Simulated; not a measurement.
# Al4Sr, PBE: a self-consistent calculation at fixed positions

Program: an electronic-structure code (development build), plane waves with its own PAW datasets. The cell is strained, with displaced atoms. It was generated, and needn't be a real material.

## Input

Lengths are in Å, energies in eV and positions fractional. Keys for the starting density, mixing and convergence are left out.

```yaml
crystal:
  lattice:
    - [0.043433, 4.369526, -0.015871]
    - [4.554194, 0.043433, 0.052231]
    - [2.233619, 2.226289, -5.668001]
  atoms:
    - { symbol: Al, position: [0.81222, 0.196709, 0.478229] }
    - { symbol: Al, position: [0.328884, 0.763788, 0.47994] }
    - { symbol: Al, position: [0.384127, 0.417249, 0.14016] }
    - { symbol: Al, position: [0.698475, 0.59469, 0.753515] }
    - { symbol: Sr, position: [0.051731, 0.918129, 0.029279] }
kpoints:
  mp_grid: { grid: [5, 4, 3], shift: [0.0, 0.5, 0.0] }
magnetization:
  spin_polarized: false
scf:
  occupations: { method: fermi_dirac }
  lower_state_search: "off"
hamiltonian:
  pseudopotentials: { kind: paw }
  xc: pbe
basis:
  ecutwfc: 420
```

## Result

- Free energy: -5693.8007 eV per cell, -1138.7601 eV per atom (its zero depends on the PAW datasets)
- Energy extrapolated to zero smearing: -5693.7679 eV per cell
- Valence electrons: 22
- k-points at the start of the run: 30
- Spin: not polarised

Electrons near each atom are the smooth valence density's integral over a sphere (radii in Å: Al 1.40, Sr 1.40). The spheres may overlap, only waves up to 11 Å⁻¹ are summed, and the values aren't ionic charges.

| Atom | Electrons |
|---|---|
| Al 1 | 1.96 |
| Al 2 | 1.95 |
| Al 3 | 2.24 |
| Al 4 | 2.24 |
| Sr 5 | 8.14 |

Long-wave Fourier components of the smooth valence density, as its integral over the cell times exp(-iG·r), in electrons:

| h k l | d, Å | Re | Im |
|---|---|---|---|
| 0 0 1 | 5.685 | 5.06 | -1.49 |
| 0 1 0 | 4.260 | 3.82 | 3.37 |
| 0 1 1 | 4.193 | 3.45 | 1.31 |
| 1 0 1 | 4.088 | 3.09 | -3.29 |
| 1 0 0 | 4.068 | 4.43 | -1.59 |
| 1 1 1 | 3.183 | 4.93 | 0.31 |
| 1 -1 0 | 3.122 | 3.27 | -3.10 |
| 0 1 -1 | 2.946 | 3.44 | 2.85 |
| 0 1 2 | 2.880 | 4.71 | 0.84 |
| 1 0 2 | 2.873 | 3.19 | -2.82 |
| 1 0 -1 | 2.852 | 4.70 | -0.84 |
| 0 0 2 | 2.842 | 4.24 | -1.74 |
| 1 1 0 | 2.790 | 4.72 | 0.57 |
| 1 1 2 | 2.765 | 5.09 | -0.58 |

This state isn't known to be the ground state.
